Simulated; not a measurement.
# Nd2S4Rb2, PBE with spin-orbit coupling: a self-consistent calculation at fixed positions

Program: an electronic-structure code (development build), plane waves with its own PAW datasets. The cell is a known structure type with other elements put in, at an estimated volume. It was generated, and needn't be a real material.

## Input

Lengths are in Å, energies in eV and positions fractional. Keys for the starting density, mixing and convergence are left out.

```yaml
crystal:
  lattice:
    - [2.071029, 3.587129, 0.0]
    - [6.213087, -3.587129, 0.0]
    - [0.0, -2.391416, 7.819775]
  atoms:
    - { symbol: Nd, position: [0.25, 0.25, 0.5], spin: 3, spin_axis: [0.82965, 0.00576, 0.55826] }
    - { symbol: Nd, position: [0.75, 0.75, 0.5], spin: 3, spin_axis: [0.82965, 0.00576, 0.55826] }
    - { symbol: S, position: [0.34665, 0.88445, 0.6933] }
    - { symbol: S, position: [0.84665, 0.38445, 0.6933] }
    - { symbol: S, position: [0.15335, 0.61555, 0.3067] }
    - { symbol: S, position: [0.65335, 0.11555, 0.3067] }
    - { symbol: Rb, position: [0.0, 0.0, 0.0] }
    - { symbol: Rb, position: [0.5, 0.5, 0.0] }
kpoints:
  mp_grid: { grid: [5, 3, 3], shift: [0.5, 0.0, 0.0] }
magnetization:
  noncollinear: true
  spin_orbit: true
scf:
  occupations: { method: fermi_dirac }
hamiltonian:
  pseudopotentials: { kind: paw_fr }
  xc: pbe
basis:
  ecutwfc: 420
```

## Result

- Free energy: -24834.9024 eV per cell, -3104.3628 eV per atom (its zero depends on the PAW datasets)
- Energy extrapolated to zero smearing: -24834.8605 eV per cell
- Valence electrons: 70
- k-points at the start of the run: 23
- Spin: spinor wavefunctions
- Total spin moment of the cell: about (5.5, -1.6, 0.5) μB

Electrons near each atom are the smooth valence density's integral over a sphere (radii in Å: Nd 1.40, S 1.32, Rb 1.40). The spheres may overlap, only waves up to 11 Å⁻¹ are summed, and the values aren't ionic charges. The spin moments are the program's own, under a smooth weight round each atom that overlaps its neighbours', so an atom can show some of a neighbour's spin and they needn't add up to the total.

| Atom | Electrons | Spin moment (x, y, z), μB |
|---|---|---|
| Nd 1 | 11.49 | 2.64, -0.79, 0.25 |
| Nd 2 | 11.49 | 2.64, -0.79, 0.25 |
| S 3 | 5.37 | -0.04, 0.01, 0.00 |
| S 4 | 5.37 | -0.04, 0.01, 0.00 |
| S 5 | 5.37 | -0.04, 0.01, 0.00 |
| S 6 | 5.37 | -0.04, 0.01, 0.00 |
| Rb 7 | 7.47 | 0.00, 0.00, 0.00 |
| Rb 8 | 7.47 | 0.00, 0.00, 0.00 |

Long-wave Fourier components of the smooth valence density, as its integral over the cell times exp(-iG·r), in electrons:

| h k l | d, Å | Re | Im |
|---|---|---|---|
| 0 0 1 | 7.820 | -16.5 | 0.00 |
| 0 0 2 | 3.910 | 16.3 | 0.00 |
| 1 -1 -1 | 3.546 | -3.91 | 0.00 |
| 0 2 0 | 3.546 | -3.91 | 0.00 |
| 1 1 0 | 3.546 | -3.91 | 0.00 |
| 1 -1 0 | 3.430 | 12.1 | 0.00 |
| 0 2 1 | 3.430 | 12.1 | 0.00 |
| 1 1 -1 | 3.430 | 12.1 | 0.00 |
| 0 2 -1 | 3.060 | 32.0 | 0.00 |
| 1 1 1 | 3.060 | 32.0 | 0.00 |
| 1 -1 -2 | 3.060 | 32.0 | 0.00 |
| 1 -1 1 | 2.850 | 0.94 | 0.00 |
| 0 2 2 | 2.850 | 0.94 | 0.00 |
| 1 1 -2 | 2.850 | 0.94 | 0.00 |

This state isn't known to be the ground state. An open f shell has many self-consistent states, and a run often ends in a higher one.
